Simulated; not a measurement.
# TmRu2Si2, a composed functional: a self-consistent calculation at fixed positions

Program: an electronic-structure code (development build), plane waves with its own PAW datasets. The cell is a known structure type with other elements put in, at an estimated volume. It was generated, and needn't be a real material.

## Input

Lengths are in Å, energies in eV and positions fractional. Keys for the starting density, mixing and convergence are left out.

```yaml
crystal:
  lattice:
    - [0.0, 4.063671, 0.0]
    - [4.063671, 0.0, 0.0]
    - [2.031835, 2.031835, -4.899609]
  atoms:
    - { symbol: Tm, position: [0.0, 0.0, 0.0] }
    - { symbol: Ru, position: [0.75, 0.25, 0.5] }
    - { symbol: Ru, position: [0.25, 0.75, 0.5] }
    - { symbol: Si, position: [0.375, 0.375, 0.25] }
    - { symbol: Si, position: [0.625, 0.625, 0.75] }
kpoints:
  mp_grid: { grid: [5, 5, 4], shift: [0.5, 0.5, 0.0] }
magnetization:
  spin_polarized: false
scf:
  occupations: { method: gaussian, width: 0.0155 }
  lower_state_search: "off"
hamiltonian:
  pseudopotentials: { kind: paw }
  xc: { exchange: rpw86, correlation: lyp }
basis:
  ecutwfc: 420
```

## Result

- Free energy: -26106.6805 eV per cell, -5221.3361 eV per atom (its zero depends on the PAW datasets)
- Energy extrapolated to zero smearing: -26106.6796 eV per cell
- Valence electrons: 63
- k-points at the start of the run: 33
- Spin: not polarised

Electrons near each atom are the smooth valence density's integral over a sphere (radii in Å: Tm 1.40, Ru 1.40, Si 1.40). The spheres may overlap, only waves up to 11 Å⁻¹ are summed, and the values aren't ionic charges.

| Atom | Electrons |
|---|---|
| Tm 1 | 20.88 |
| Ru 2 | 15.52 |
| Ru 3 | 15.52 |
| Si 4 | 4.13 |
| Si 5 | 4.13 |

Long-wave Fourier components of the smooth valence density, as its integral over the cell times exp(-iG·r), in electrons:

| h k l | d, Å | Re | Im |
|---|---|---|---|
| 0 0 1 | 4.900 | -6.89 | 0.00 |
| 0 1 0 | 3.754 | 15.1 | 0.00 |
| 0 1 1 | 3.754 | 15.1 | 0.00 |
| 1 0 0 | 3.754 | 15.1 | 0.00 |
| 1 0 1 | 3.754 | 15.1 | 0.00 |
| 1 1 1 | 2.873 | -1.24 | 0.00 |
| 1 -1 0 | 2.873 | -1.23 | 0.00 |
| 0 1 2 | 2.546 | 15.1 | 0.00 |
| 0 1 -1 | 2.546 | 15.1 | 0.00 |
| 1 0 2 | 2.546 | 15.1 | 0.00 |
| 1 0 -1 | 2.546 | 15.1 | 0.00 |
| 1 1 2 | 2.479 | 29.7 | 0.00 |
| 1 1 0 | 2.479 | 29.7 | 0.00 |
| 1 -1 1 | 2.479 | 29.7 | 0.00 |

This state isn't known to be the ground state.
